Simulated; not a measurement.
# Ti3Al11, r2SCAN: a self-consistent calculation at fixed positions

Program: an electronic-structure code (development build), plane waves with its own PAW datasets. The cell is a crystal's, with a point defect. It was generated, and needn't be a real material.

## Input

Lengths are in Å, energies in eV and positions fractional. Keys for the starting density, mixing and convergence are left out.

```yaml
crystal:
  lattice:
    - [5.164358, -0.009935, -0.002695]
    - [2.598951, -8.772075, -0.107623]
    - [0.922676, -0.063137, -5.217135]
  atoms:
    - { symbol: Ti, position: [0.271297, 0.275936, 0.206478] }
    - { symbol: Ti, position: [0.538975, 0.718665, 0.187408] }
    - { symbol: Ti, position: [0.777223, 0.004607, 0.861371] }
    - { symbol: Al, position: [0.616212, 0.006243, 0.378489] }
    - { symbol: Al, position: [0.812236, 0.238253, 0.087423] }
    - { symbol: Al, position: [0.04674, 0.773783, 0.121038] }
    - { symbol: Al, position: [0.456888, 0.235815, 0.691504] }
    - { symbol: Al, position: [0.710604, 0.76547, 0.684773] }
    - { symbol: Al, position: [0.037659, 0.152201, 0.563531] }
    - { symbol: Al, position: [0.150746, 0.845374, 0.562372] }
    - { symbol: Al, position: [0.849437, 0.461694, 0.444915] }
    - { symbol: Al, position: [0.320386, 0.540996, 0.434508] }
    - { symbol: Al, position: [0.022618, 0.475709, 0.904327] }
    - { symbol: Al, position: [0.476201, 0.509533, 0.914752] }
kpoints:
  mp_grid: { grid: [4, 2, 4], shift: [0.5, 0.5, 0.0] }
magnetization:
  spin_polarized: false
scf:
  occupations: { method: methfessel_paxton, width: 0.0226 }
  lower_state_search: "off"
hamiltonian:
  pseudopotentials: { kind: paw }
  xc: r2scan
basis:
  ecutwfc: 500
```

## Result

- Free energy: -13455.9219 eV per cell, -961.1373 eV per atom (its zero depends on the PAW datasets)
- Energy extrapolated to zero smearing: -13455.9218 eV per cell
- Valence electrons: 69
- k-points at the start of the run: 16
- Spin: not polarised

Electrons near each atom are the smooth valence density's integral over a sphere (radii in Å: Ti 1.40, Al 1.40). The spheres may overlap, only waves up to 11 Å⁻¹ are summed, and the values aren't ionic charges.

| Atom | Electrons |
|---|---|
| Ti 1 | 11.16 |
| Ti 2 | 11.09 |
| Ti 3 | 11.23 |
| Al 4 | 2.21 |
| Al 5 | 2.20 |
| Al 6 | 2.23 |
| Al 7 | 2.26 |
| Al 8 | 2.20 |
| Al 9 | 2.35 |
| Al 10 | 2.33 |
| Al 11 | 2.23 |
| Al 12 | 2.34 |
| Al 13 | 2.31 |
| Al 14 | 2.31 |

Long-wave Fourier components of the smooth valence density, as its integral over the cell times exp(-iG·r), in electrons:

| h k l | d, Å | Re | Im |
|---|---|---|---|
| 0 1 0 | 8.765 | 3.79 | -0.69 |
| 0 0 1 | 5.215 | 9.51 | -9.35 |
| 1 0 0 | 4.884 | -7.26 | 3.21 |
| 1 1 0 | 4.883 | -6.20 | 4.48 |
| 0 1 1 | 4.530 | 2.76 | 10.2 |
| 0 1 -1 | 4.436 | 2.53 | -9.12 |
| 0 2 0 | 4.383 | -7.99 | -0.82 |
| 1 1 1 | 3.922 | -12.2 | 12.1 |
| 1 0 1 | 3.892 | -14.6 | 13.9 |
| 1 -1 0 | 3.837 | 12.8 | 16.8 |
| 1 2 0 | 3.835 | 12.8 | 18.0 |
| 0 2 1 | 3.396 | -0.49 | 18.9 |
| 1 2 1 | 3.333 | 7.84 | -0.88 |
| 0 2 -1 | 3.317 | -0.27 | -19.6 |

This state isn't known to be the ground state.
